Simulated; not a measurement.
# As8Co4, r2SCAN: a self-consistent calculation at fixed positions

Program: an electronic-structure code (development build), plane waves with its own PAW datasets. The cell is a slab in vacuum. It was generated, and needn't be a real material.

## Input

Lengths are in Å, energies in eV and positions fractional. Keys for the starting density, mixing and convergence are left out.

```yaml
crystal:
  lattice:
    - [3.656285, 0.0, 0.0]
    - [0.506513, -7.599195, 0.0]
    - [0.0, 0.0, 20.240872]
  atoms:
    - { symbol: As, position: [0.509649, 0.323171, 0.03862] }
    - { symbol: As, position: [0.474352, 0.31112, 0.231472] }
    - { symbol: As, position: [0.026816, 0.662085, 0.129809] }
    - { symbol: As, position: [0.989671, 0.641294, 0.32545] }
    - { symbol: As, position: [0.985176, 0.002153, 0.042339] }
    - { symbol: As, position: [0.027665, 0.003734, 0.229897] }
    - { symbol: As, position: [0.512933, 0.022512, 0.141024] }
    - { symbol: As, position: [0.467317, 0.996687, 0.309932] }
    - { symbol: Co, position: [0.477462, 0.743709, 0.041787] }
    - { symbol: Co, position: [0.52218, 0.74129, 0.237885] }
    - { symbol: Co, position: [0.997313, 0.26199, 0.13122] }
    - { symbol: Co, position: [0.012942, 0.272268, 0.323129] }
kpoints:
  mp_grid: { grid: [5, 3, 1], shift: [0.0, 0.5, 0.0] }
magnetization:
  spin_polarized: false
scf:
  occupations: { method: cold, width: 0.1801 }
  lower_state_search: "off"
hamiltonian:
  pseudopotentials: { kind: paw }
  xc: r2scan
basis:
  ecutwfc: 500
```

## Result

- Free energy: -59430.9779 eV per cell, -4952.5815 eV per atom (its zero depends on the PAW datasets)
- Energy extrapolated to zero smearing: -59430.9884 eV per cell
- Valence electrons: 188
- k-points at the start of the run: 8
- Spin: not polarised

Electrons near each atom are the smooth valence density's integral over a sphere (radii in Å: As 1.40, Co 1.39). The spheres may overlap, only waves up to 11 Å⁻¹ are summed, and the values aren't ionic charges.

| Atom | Electrons |
|---|---|
| As 1 | 13.71 |
| As 2 | 13.87 |
| As 3 | 13.76 |
| As 4 | 13.70 |
| As 5 | 13.89 |
| As 6 | 14.33 |
| As 7 | 14.13 |
| As 8 | 14.18 |
| Co 9 | 16.18 |
| Co 10 | 16.41 |
| Co 11 | 16.46 |
| Co 12 | 16.21 |

Long-wave Fourier components of the smooth valence density, as its integral over the cell times exp(-iG·r), in electrons:

| h k l | d, Å | Re | Im |
|---|---|---|---|
| 0 0 1 | 20.241 | 61.2 | -135 |
| 0 0 2 | 10.120 | -38.7 | -41.9 |
| 0 1 0 | 7.599 | 22.9 | -4.72 |
| 0 1 1 | 7.114 | 5.56 | -16.1 |
| 0 1 -1 | 7.114 | 15.5 | 17.8 |
| 0 0 3 | 6.747 | 24.0 | -3.18 |
| 0 1 2 | 6.077 | -7.83 | -6.25 |
| 0 1 -2 | 6.077 | -6.24 | 13.6 |
| 0 0 4 | 5.060 | 11.3 | -48.9 |
| 0 1 3 | 5.045 | -4.41 | 7.68 |
| 0 1 -3 | 5.045 | -0.12 | -1.43 |
| 0 1 4 | 4.212 | 9.64 | 9.81 |
| 0 1 -4 | 4.212 | 7.06 | 12.0 |
| 0 0 5 | 4.048 | -19.3 | -14.8 |

This state isn't known to be the ground state.
